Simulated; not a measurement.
# Ag4Eu2, revPBE: a self-consistent calculation at fixed positions

Program: an electronic-structure code (development build), plane waves with its own PAW datasets. The cell matches entry 1509793 of the Crystallography Open Database, at 1.023 times its volume per atom.

## Input

Lengths are in Å, energies in eV and positions fractional. Keys for the starting density, mixing and convergence are left out.

```yaml
crystal:
  lattice:
    - [-2.39458146, 3.77248601, 4.11305766]
    - [2.39458146, -3.77248601, 4.11305766]
    - [2.39458146, 3.77248601, -4.11305766]
  atoms:
    - { symbol: Ag, position: [0.89, 0.33, 0.56] }
    - { symbol: Ag, position: [0.27, 0.33, 0.94] }
    - { symbol: Ag, position: [0.11, 0.67, 0.44] }
    - { symbol: Ag, position: [0.73, 0.67, 0.06] }
    - { symbol: Eu, position: [0.29, 0.04, 0.25] }
    - { symbol: Eu, position: [0.71, 0.96, 0.75] }
kpoints:
  mp_grid: { grid: [3, 4, 5], shift: [0.5, 0.5, 0.5] }
magnetization:
  spin_polarized: false
scf:
  occupations: { method: fermi_dirac }
  lower_state_search: "off"
hamiltonian:
  pseudopotentials: { kind: paw }
  xc: revpbe
basis:
  ecutwfc: 420
```

## Result

- Free energy: -47921.5351 eV per cell, -7986.9225 eV per atom (its zero depends on the PAW datasets)
- Energy extrapolated to zero smearing: -47920.6165 eV per cell
- Valence electrons: 110
- k-points at the start of the run: 30
- Spin: not polarised

Electrons near each atom are the smooth valence density's integral over a sphere (radii in Å: Ag 1.40, Eu 1.40). The spheres may overlap, only waves up to 11 Å⁻¹ are summed, and the values aren't ionic charges.

| Atom | Electrons |
|---|---|
| Ag 1 | 18.09 |
| Ag 2 | 18.09 |
| Ag 3 | 18.09 |
| Ag 4 | 18.09 |
| Eu 5 | 14.66 |
| Eu 6 | 14.66 |

Long-wave Fourier components of the smooth valence density, as its integral over the cell times exp(-iG·r), in electrons:

| h k l | d, Å | Re | Im |
|---|---|---|---|
| 0 1 -1 | 5.560 | -14.7 | 0.00 |
| 1 0 0 | 5.560 | 14.7 | 0.00 |
| 0 1 0 | 4.139 | -5.81 | 0.00 |
| 1 0 -1 | 4.139 | -5.81 | 0.00 |
| 1 1 -1 | 4.113 | -11.3 | 0.00 |
| 1 -1 1 | 3.772 | 19.5 | 0.00 |
| 2 0 -1 | 2.883 | -24.1 | 0.00 |
| 0 2 -1 | 2.883 | 24.1 | 0.00 |
| 1 1 0 | 2.883 | -24.1 | 0.00 |
| 1 1 -2 | 2.883 | 24.1 | 0.00 |
| 0 1 -2 | 2.788 | -34.2 | 0.00 |
| 1 0 1 | 2.788 | -34.2 | 0.00 |
| 1 -2 1 | 2.788 | -34.2 | 0.00 |
| 2 -1 0 | 2.788 | -34.2 | 0.00 |

This state isn't known to be the ground state.
